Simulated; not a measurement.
# Cr2I4, LC-ωPBE: a self-consistent calculation at fixed positions

Program: an electronic-structure code (development build), plane waves with its own PAW datasets. The cell is a known structure type with other elements put in, at an estimated volume. It was generated, and needn't be a real material.

## Input

Lengths are in Å, energies in eV and positions fractional. Keys for the starting density, mixing and convergence are left out.

```yaml
crystal:
  lattice:
    - [4.04323414, 0.0, 0.0]
    - [-2.02161707, 3.50154489, 0.0]
    - [0.0, 0.0, 13.03561451]
  atoms:
    - { symbol: Cr, position: [0.33333, 0.66667, 0.0], spin: 3.0 }
    - { symbol: Cr, position: [0.66666, 0.33333, 0.5], spin: 3.0 }
    - { symbol: I, position: [0.33333, 0.66667, 0.375] }
    - { symbol: I, position: [0.66666, 0.33333, 0.875] }
    - { symbol: I, position: [0.0, 0.0, 0.625] }
    - { symbol: I, position: [0.0, 0.0, 0.125] }
kpoints:
  mp_grid: { grid: [5, 5, 2], shift: [0, 0, 0] }
magnetization:
  spin_polarized: true
scf:
  occupations: { method: fermi_dirac }
hamiltonian:
  pseudopotentials: { kind: paw }
  xc: lc_wpbe
basis:
  ecutwfc: 420
```

## Result

- Free energy: -36803.6094 eV per cell, -6133.9349 eV per atom (its zero depends on the PAW datasets)
- Energy extrapolated to zero smearing: -36803.6094 eV per cell
- Valence electrons: 96
- k-points at the start of the run: 10
- Spin: collinear
- Total spin moment of the cell: about 8.0 μB

Electrons near each atom are the smooth valence density's integral over a sphere (radii in Å: Cr 1.40, I 1.40). The spheres may overlap, only waves up to 11 Å⁻¹ are summed, and the values aren't ionic charges. The spin moments are the program's own, from other spheres that don't overlap.

| Atom | Electrons | Spin moment, μB |
|---|---|---|
| Cr 1 | 12.83 | 3.72 |
| Cr 2 | 12.83 | 3.72 |
| I 3 | 15.19 | -0.01 |
| I 4 | 15.19 | -0.01 |
| I 5 | 15.18 | -0.01 |
| I 6 | 15.18 | -0.01 |

Long-wave Fourier components of the smooth valence density, as its integral over the cell times exp(-iG·r), in electrons:

| h k l | d, Å | Re | Im |
|---|---|---|---|
| 0 0 2 | 6.518 | 25.1 | 0.00 |
| 0 1 0 | 3.502 | 1.27 | 0.00 |
| 1 0 0 | 3.502 | 1.27 | 0.00 |
| 1 -1 0 | 3.502 | 1.28 | 0.00 |
| 0 1 1 | 3.382 | 13.6 | 3.60 |
| 0 1 -1 | 3.382 | -13.6 | 3.60 |
| 1 0 1 | 3.382 | -13.6 | -3.60 |
| 1 0 -1 | 3.382 | 13.6 | -3.60 |
| 1 -1 1 | 3.382 | 13.7 | 3.63 |
| 1 -1 -1 | 3.382 | -13.7 | 3.63 |
| 0 0 4 | 3.259 | -23.7 | 0.00 |
| 0 1 2 | 3.085 | -9.42 | -31.1 |
| 0 1 -2 | 3.085 | -9.42 | 31.1 |
| 1 0 2 | 3.085 | -9.42 | -31.1 |

This state isn't known to be the ground state.
